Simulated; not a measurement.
# Hg2Pd2Ge2, PBE: a self-consistent calculation at fixed positions

Program: an electronic-structure code (development build), plane waves with its own PAW datasets. The cell is a known structure type with other elements put in, at an estimated volume. It was generated, and needn't be a real material.

## Input

Lengths are in Å, energies in eV and positions fractional. Keys for the starting density, mixing and convergence are left out.

```yaml
crystal:
  lattice:
    - [4.254616, 0.0, 0.0]
    - [-2.127308, 3.684609, 0.0]
    - [0.0, 0.0, 8.506606]
  atoms:
    - { symbol: Hg, position: [0.3333, 0.6667, 0.25] }
    - { symbol: Hg, position: [0.6666, 0.3333, 0.75] }
    - { symbol: Pd, position: [0.0, 0.0, 0.0] }
    - { symbol: Pd, position: [0.0, 0.0, 0.5] }
    - { symbol: Ge, position: [0.3333, 0.6667, 0.75] }
    - { symbol: Ge, position: [0.6666, 0.3333, 0.25] }
kpoints:
  mp_grid: { grid: [5, 5, 2], shift: [0.0, 0.0, 0.5] }
magnetization:
  spin_polarized: false
scf:
  occupations: { method: fermi_dirac, width: 0.0187 }
  lower_state_search: "off"
hamiltonian:
  pseudopotentials: { kind: paw }
  xc: pbe
basis:
  ecutwfc: 420
```

## Result

- Free energy: -50159.4343 eV per cell, -8359.9057 eV per atom (its zero depends on the PAW datasets)
- Energy extrapolated to zero smearing: -50159.4288 eV per cell
- Valence electrons: 104
- k-points at the start of the run: 9
- Spin: not polarised

Electrons near each atom are the smooth valence density's integral over a sphere (radii in Å: Hg 1.40, Pd 1.40, Ge 1.40). The spheres may overlap, only waves up to 11 Å⁻¹ are summed, and the values aren't ionic charges.

| Atom | Electrons |
|---|---|
| Hg 1 | 18.84 |
| Hg 2 | 18.84 |
| Pd 3 | 16.93 |
| Pd 4 | 16.93 |
| Ge 5 | 12.98 |
| Ge 6 | 12.98 |

Long-wave Fourier components of the smooth valence density, as its integral over the cell times exp(-iG·r), in electrons:

| h k l | d, Å | Re | Im |
|---|---|---|---|
| 0 0 2 | 4.253 | -25.0 | 0.00 |
| 0 1 0 | 3.685 | 1.69 | 0.00 |
| 1 0 0 | 3.685 | 1.68 | -0.01 |
| 1 -1 0 | 3.685 | 1.68 | -0.01 |
| 0 1 1 | 3.381 | 5.90 | 0.00 |
| 0 1 -1 | 3.381 | -5.90 | 0.00 |
| 1 0 1 | 3.381 | -5.90 | 0.00 |
| 1 0 -1 | 3.381 | 5.90 | 0.00 |
| 1 -1 1 | 3.381 | 5.90 | 0.00 |
| 1 -1 -1 | 3.381 | -5.90 | 0.00 |
| 0 1 2 | 2.785 | 42.8 | 0.00 |
| 0 1 -2 | 2.785 | 42.8 | 0.00 |
| 1 0 2 | 2.785 | 42.8 | 0.01 |
| 1 0 -2 | 2.785 | 42.8 | 0.01 |

This state isn't known to be the ground state.
